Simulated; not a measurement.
# FeInCo2Li4Ag2Sn2, PBE +U: a self-consistent calculation at fixed positions

Program: an electronic-structure code (development build), plane waves with its own PAW datasets. The cell is a stack of two films. It was generated, and needn't be a real material.

## Input

Lengths are in Å, energies in eV and positions fractional. Keys for the starting density, mixing and convergence are left out.

```yaml
crystal:
  lattice:
    - [4.447989, 0.000232, 0.007004]
    - [0.000329, 6.295129, -0.041572]
    - [0.013047, -0.054756, 8.310018]
  atoms:
    - { symbol: Fe, position: [0.468773, 0.355217, 0.092211] }
    - { symbol: In, position: [0.476459, 0.763062, 0.103802] }
    - { symbol: Co, position: [0.976601, 0.562621, 0.053606] }
    - { symbol: Co, position: [0.952733, 0.088981, 0.099953] }
    - { symbol: Li, position: [0.482273, 0.776659, 0.457502] }
    - { symbol: Li, position: [0.015455, 0.331606, 0.816178] }
    - { symbol: Ag, position: [0.970766, 0.084845, 0.465888] }
    - { symbol: Ag, position: [0.489116, 0.502747, 0.788173] }
    - { symbol: Li, position: [0.989862, 0.55358, 0.435737] }
    - { symbol: Li, position: [0.461359, 0.058507, 0.789778] }
    - { symbol: Sn, position: [0.4022, 0.354528, 0.432407] }
    - { symbol: Sn, position: [0.963214, 0.848216, 0.818535] }
kpoints:
  mp_grid: { grid: [4, 3, 2], shift: [0.0, 0.5, 0.5] }
magnetization:
  spin_polarized: false
scf:
  occupations: { method: fermi_dirac, width: 0.143 }
  lower_state_search: "off"
hamiltonian:
  pseudopotentials: { kind: paw }
  xc: pbe
  hubbard:
    projectors: all-electron-ortho-atomic
    sites:
      - { species: Co, l: d, u_eff: 5.51 }
      - { species: Fe, l: d, u_eff: 6.71 }
basis:
  ecutwfc: 420
```

## Result

- Free energy: -48362.4629 eV per cell, -4030.2052 eV per atom (its zero depends on the PAW datasets)
- Energy extrapolated to zero smearing: -48362.2716 eV per cell
- Valence electrons: 141
- k-points at the start of the run: 12
- Spin: not polarised

Electrons near each atom are the smooth valence density's integral over a sphere (radii in Å: Fe 1.40, In 1.40, Co 1.39, Li 1.40, Ag 1.40, Sn 1.40). The spheres may overlap, only waves up to 11 Å⁻¹ are summed, and the values aren't ionic charges.

| Atom | Electrons |
|---|---|
| Fe 1 | 15.31 |
| In 2 | 11.53 |
| Co 3 | 16.55 |
| Co 4 | 16.11 |
| Li 5 | 2.61 |
| Li 6 | 2.91 |
| Ag 7 | 18.02 |
| Ag 8 | 18.05 |
| Li 9 | 2.89 |
| Li 10 | 2.76 |
| Sn 11 | 12.33 |
| Sn 12 | 12.28 |

Eigenvalues of the Hubbard occupation matrices (for one spin):

- Fe 1 3d: 0.04 0.41 0.96 0.97 0.98
- Co 3 3d: 0.38 0.89 0.92 0.94 0.95
- Co 4 3d: 0.13 0.92 0.95 0.98 0.98

Long-wave Fourier components of the smooth valence density, as its integral over the cell times exp(-iG·r), in electrons:

| h k l | d, Å | Re | Im |
|---|---|---|---|
| 0 0 1 | 8.309 | 27.8 | -7.17 |
| 0 1 0 | 6.295 | -13.0 | -10.7 |
| 0 1 -1 | 5.050 | -3.30 | 21.0 |
| 0 1 1 | 4.986 | -29.0 | 7.13 |
| 1 0 0 | 4.448 | 7.12 | -0.48 |
| 0 0 2 | 4.155 | 24.0 | -9.81 |
| 1 0 1 | 3.927 | -0.84 | -0.37 |
| 1 0 -1 | 3.916 | 1.79 | 11.0 |
| 1 1 0 | 3.633 | 32.3 | 13.5 |
| 1 -1 0 | 3.632 | 40.7 | 7.01 |
| 0 1 -2 | 3.489 | 6.33 | -12.8 |
| 0 1 2 | 3.447 | 3.49 | -11.7 |
| 1 -1 1 | 3.341 | 0.88 | -0.89 |
| 1 1 -1 | 3.335 | 0.33 | -1.00 |

A later search on this cell and these settings reached a state 2.3 meV per atom lower, so the state above isn't the ground state.
